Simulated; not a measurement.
# PtPr, HSE06: a self-consistent calculation at fixed positions

Program: an electronic-structure code (development build), plane waves with its own PAW datasets. The cell is a known structure type with other elements put in, at an estimated volume. It was generated, and needn't be a real material.

## Input

Lengths are in Å, energies in eV and positions fractional. Keys for the starting density, mixing and convergence are left out.

```yaml
crystal:
  lattice:
    - [0.0, 2.84974, 2.84974]
    - [2.84974, 0.0, 2.84974]
    - [2.84974, 2.84974, 0.0]
  atoms:
    - { symbol: Pt, position: [0.0, 0.0, 0.0] }
    - { symbol: Pr, position: [0.5, 0.5, 0.5] }
kpoints:
  mp_grid: { grid: [3, 3, 3], shift: [0, 0, 0] }
magnetization:
  spin_polarized: false
scf:
  occupations: { method: fermi_dirac }
hamiltonian:
  pseudopotentials: { kind: paw }
  xc: hse06
basis:
  ecutwfc: 420
```

## Result

The hybrid ran on the mesh above. Its free energy and density were then corrected to a 6×6×6 mesh, by adding the change that a PBE run showed between the two meshes.

- Free energy: -19463.1237 eV per cell, -9731.5618 eV per atom (its zero depends on the PAW datasets)
- Valence electrons: 31
- Spin: not polarised

Electrons near each atom are the smooth valence density's integral over a sphere (radii in Å: Pt 1.40, Pr 1.40). The spheres may overlap, only waves up to 11 Å⁻¹ are summed, and the values aren't ionic charges.

| Atom | Electrons |
|---|---|
| Pt 1 | 17.24 |
| Pr 2 | 10.54 |

Long-wave Fourier components of the smooth valence density, as the integral over the cell of the density times exp(-iG·r), in electrons:

| h k l | d, Å | Re | Im |
|---|---|---|---|
| 0 1 0 | 3.291 | 5.55 | 0.00 |
| 1 0 0 | 3.291 | 5.55 | 0.00 |
| 0 0 1 | 3.291 | 5.55 | 0.00 |
| 1 1 1 | 3.291 | 5.55 | 0.00 |
| 0 1 1 | 2.850 | 15.5 | 0.00 |
| 1 0 1 | 2.850 | 15.5 | 0.00 |
| 1 1 0 | 2.850 | 15.5 | 0.00 |
| 0 1 -1 | 2.015 | 8.87 | 0.00 |
| 1 0 -1 | 2.015 | 8.90 | 0.00 |
| 1 1 2 | 2.015 | 8.90 | 0.00 |
| 1 2 1 | 2.015 | 8.90 | 0.00 |
| 1 -1 0 | 2.015 | 8.90 | 0.00 |
| 2 1 1 | 2.015 | 8.90 | 0.00 |
| 0 1 2 | 1.718 | 3.30 | 0.00 |

A later search on this cell and these settings reached a state 158 meV per atom lower, so the state above isn't the ground state. Spin polarisation was switched off, and a magnetic state may lie much lower.
